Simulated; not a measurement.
# CaO2, Hartree-Fock: a self-consistent calculation at fixed positions

Program: an electronic-structure code (development build), plane waves with its own PAW datasets. The cell is a known structure type with other elements put in, at an estimated volume. It was generated, and needn't be a real material.

## Input

Lengths are in Å, energies in eV and positions fractional. Keys for the starting density, mixing and convergence are left out.

```yaml
crystal:
  lattice:
    - [0.0, 2.762482, 2.762482]
    - [2.762482, 0.0, 2.762482]
    - [2.762482, 2.762482, 0.0]
  atoms:
    - { symbol: Ca, position: [0.0, 0.0, 0.0] }
    - { symbol: O, position: [0.25, 0.25, 0.25] }
    - { symbol: O, position: [0.75, 0.75, 0.75] }
kpoints:
  mp_grid: { grid: [3, 3, 3], shift: [0, 0, 0] }
magnetization:
  spin_polarized: false
scf:
  occupations: { method: fermi_dirac, width: 0.0315 }
hamiltonian:
  pseudopotentials: { kind: paw }
  xc: hf
basis:
  ecutwfc: 420
```

## Result

The hybrid ran on the mesh above. Its free energy and density were then corrected to a 6×6×6 mesh, by adding the change that a PBE run showed between the two meshes.

- Free energy: -2909.5581 eV per cell, -969.8527 eV per atom (its zero depends on the PAW datasets)
- Valence electrons: 22
- k-points at the start of the run: 4
- Spin: not polarised

Electrons near each atom are the smooth valence density's integral over a sphere (radii in Å: Ca 1.40, O 0.95). The spheres may overlap, only waves up to 11 Å⁻¹ are summed, and the values aren't ionic charges.

| Atom | Electrons |
|---|---|
| Ca 1 | 8.52 |
| O 2 | 5.43 |
| O 3 | 5.43 |

Long-wave Fourier components of the smooth valence density, as the integral over the cell of the density times exp(-iG·r), in electrons:

| h k l | d, Å | Re | Im |
|---|---|---|---|
| 0 1 0 | 3.190 | 5.89 | 0.00 |
| 1 0 0 | 3.190 | 5.89 | 0.00 |
| 1 1 1 | 3.190 | 5.89 | 0.00 |
| 0 0 1 | 3.190 | 5.89 | 0.00 |
| 0 1 1 | 2.763 | -3.11 | 0.00 |
| 1 0 1 | 2.763 | -3.11 | 0.00 |
| 1 1 0 | 2.763 | -3.11 | 0.00 |
| 1 -1 0 | 1.953 | 9.09 | 0.00 |
| 1 2 1 | 1.953 | 9.09 | 0.00 |
| 2 1 1 | 1.953 | 9.09 | 0.00 |
| 0 1 -1 | 1.953 | 9.09 | 0.00 |
| 1 0 -1 | 1.953 | 9.09 | 0.00 |
| 1 1 2 | 1.953 | 9.09 | 0.00 |
| 0 2 1 | 1.666 | 2.58 | 0.00 |

A later search on this cell and these settings reached a state 1584 meV per atom lower, so the state above isn't the ground state.
